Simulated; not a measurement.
# Cu4Sn2Se6, a composed functional: a self-consistent calculation at fixed positions

Program: an electronic-structure code (development build), plane waves with its own PAW datasets. The cell is a known structure type with other elements put in, at an estimated volume. It was generated, and needn't be a real material.

## Input

Lengths are in Å, energies in eV and positions fractional. Keys for the starting density, mixing and convergence are left out.

```yaml
crystal:
  lattice:
    - [6.990065, 0.0, 0.0]
    - [3.495032, -6.123727, 0.0]
    - [2.219438, 0.0, -6.62858]
  atoms:
    - { symbol: Cu, position: [0.91333, 0.17314, 0.50006] }
    - { symbol: Cu, position: [0.08647, 0.82686, 6.0e-05] }
    - { symbol: Cu, position: [0.26812, 0.49354, 0.49537] }
    - { symbol: Cu, position: [0.76166, 0.50646, 0.99537] }
    - { symbol: Sn, position: [0.61403, 0.82826, 0.47698] }
    - { symbol: Sn, position: [0.44229, 0.17174, 0.97698] }
    - { symbol: Se, position: [0.3054, 0.1622, 0.35999] }
    - { symbol: Se, position: [0.4676, 0.8378, 0.85999] }
    - { symbol: Se, position: [0.63438, 0.50884, 0.36828] }
    - { symbol: Se, position: [0.14322, 0.49116, 0.86828] }
    - { symbol: Se, position: [0.9764, 0.8315, 0.37532] }
    - { symbol: Se, position: [0.8079, 0.1685, 0.87532] }
kpoints:
  mp_grid: { grid: [3, 3, 3], shift: [0.0, 0.0, 0.5] }
magnetization:
  spin_polarized: false
scf:
  occupations: { method: fermi_dirac, width: 0.1289 }
  lower_state_search: "off"
hamiltonian:
  pseudopotentials: { kind: paw }
  xc: { exchange: r2scan, correlation: pbe }
basis:
  ecutwfc: 500
```

## Result

- Free energy: -71468.2991 eV per cell, -5955.6916 eV per atom (its zero depends on the PAW datasets)
- Energy extrapolated to zero smearing: -71468.2916 eV per cell
- Valence electrons: 200
- k-points at the start of the run: 10
- Spin: not polarised

Electrons near each atom are the smooth valence density's integral over a sphere (radii in Å: Cu 1.40, Sn 1.40, Se 1.40). The spheres may overlap, only waves up to 11 Å⁻¹ are summed, and the values aren't ionic charges.

| Atom | Electrons |
|---|---|
| Cu 1 | 18.41 |
| Cu 2 | 18.41 |
| Cu 3 | 18.42 |
| Cu 4 | 18.42 |
| Sn 5 | 12.39 |
| Sn 6 | 12.39 |
| Se 7 | 15.18 |
| Se 8 | 15.18 |
| Se 9 | 15.21 |
| Se 10 | 15.21 |
| Se 11 | 15.21 |
| Se 12 | 15.21 |

Long-wave Fourier components of the smooth valence density, as its integral over the cell times exp(-iG·r), in electrons:

| h k l | d, Å | Re | Im |
|---|---|---|---|
| 0 1 0 | 6.124 | -7.38 | 0.00 |
| 1 0 0 | 5.829 | 9.50 | 2.32 |
| 1 1 0 | 5.829 | 9.50 | 2.32 |
| 1 0 1 | 5.148 | 2.17 | 5.06 |
| 1 1 1 | 5.148 | -2.17 | -5.06 |
| 0 1 1 | 4.498 | 2.70 | 9.57 |
| 0 1 -1 | 4.498 | -2.70 | 9.57 |
| 1 0 -1 | 3.874 | 0.92 | 5.60 |
| 1 1 -1 | 3.874 | -0.92 | -5.60 |
| 1 2 0 | 3.476 | 1.30 | 0.07 |
| 1 -1 0 | 3.476 | 1.30 | 0.07 |
| 0 0 2 | 3.314 | 71.3 | 75.7 |
| 2 1 0 | 3.314 | 88.9 | 56.7 |
| 1 2 1 | 3.314 | 71.7 | 75.0 |

This state isn't known to be the ground state.
